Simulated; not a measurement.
# Ba3P3Na3, PBE: a self-consistent calculation at fixed positions

Program: an electronic-structure code (development build), plane waves with its own PAW datasets. The cell is strained, with displaced atoms. It was generated, and needn't be a real material.

## Input

Lengths are in Å, energies in eV and positions fractional. Keys for the starting density, mixing and convergence are left out.

```yaml
crystal:
  lattice:
    - [4.063534, 7.034177, 0.045859]
    - [-4.06103, 7.032731, 0.12328]
    - [-0.045594, 0.057509, 4.735326]
  atoms:
    - { symbol: Ba, position: [0.642637, 0.368411, 0.50702] }
    - { symbol: Ba, position: [0.432251, 0.020162, 0.589387] }
    - { symbol: Ba, position: [0.976804, 0.598281, 0.552797] }
    - { symbol: P, position: [0.36212, 0.32418, 0.017754] }
    - { symbol: P, position: [0.676641, 0.666749, 0.042132] }
    - { symbol: Na, position: [0.196835, 0.822658, 0.006143] }
    - { symbol: Na, position: [0.762533, 0.016599, 0.98395] }
    - { symbol: Na, position: [0.013029, 0.226442, 0.014386] }
    - { symbol: P, position: [0.027058, 0.986871, 0.53728] }
kpoints:
  mp_grid: { grid: [3, 3, 4], shift: [0.0, 0.0, 0.5] }
magnetization:
  spin_polarized: false
scf:
  occupations: { method: fermi_dirac }
  lower_state_search: "off"
hamiltonian:
  pseudopotentials: { kind: paw }
  xc: pbe
basis:
  ecutwfc: 420
```

## Result

- Free energy: -24581.0065 eV per cell, -2731.2229 eV per atom (its zero depends on the PAW datasets)
- Energy extrapolated to zero smearing: -24581.0054 eV per cell
- Valence electrons: 72
- k-points at the start of the run: 18
- Spin: not polarised

Electrons near each atom are the smooth valence density's integral over a sphere (radii in Å: Ba 1.40, P 1.39, Na 1.40). The spheres may overlap, only waves up to 11 Å⁻¹ are summed, and the values aren't ionic charges.

| Atom | Electrons |
|---|---|
| Ba 1 | 7.38 |
| Ba 2 | 7.38 |
| Ba 3 | 7.36 |
| P 4 | 4.29 |
| P 5 | 4.30 |
| Na 6 | 8.35 |
| Na 7 | 8.35 |
| Na 8 | 8.31 |
| P 9 | 4.38 |

Long-wave Fourier components of the smooth valence density, as the integral over the cell of the density times exp(-iG·r), in electrons:

| h k l | d, Å | Re | Im |
|---|---|---|---|
| 1 0 0 | 7.037 | 6.76 | 3.63 |
| 0 1 0 | 7.032 | 9.33 | -3.60 |
| 1 1 0 | 7.032 | 3.79 | -0.41 |
| 0 0 1 | 4.734 | 9.48 | 4.81 |
| 1 -1 0 | 4.062 | -3.65 | -4.05 |
| 2 1 0 | 4.062 | -0.60 | -5.27 |
| 1 2 0 | 4.059 | 1.69 | 2.04 |
| 0 1 1 | 3.980 | 8.51 | 2.68 |
| 1 1 1 | 3.971 | 5.00 | -3.75 |
| 1 0 -1 | 3.936 | 6.32 | -1.89 |
| 1 0 1 | 3.919 | 6.74 | -2.71 |
| 1 1 -1 | 3.884 | 8.34 | 1.75 |
| 0 1 -1 | 3.876 | 9.44 | -3.20 |
| 2 0 0 | 3.518 | 1.12 | -4.38 |

This state isn't known to be the ground state.
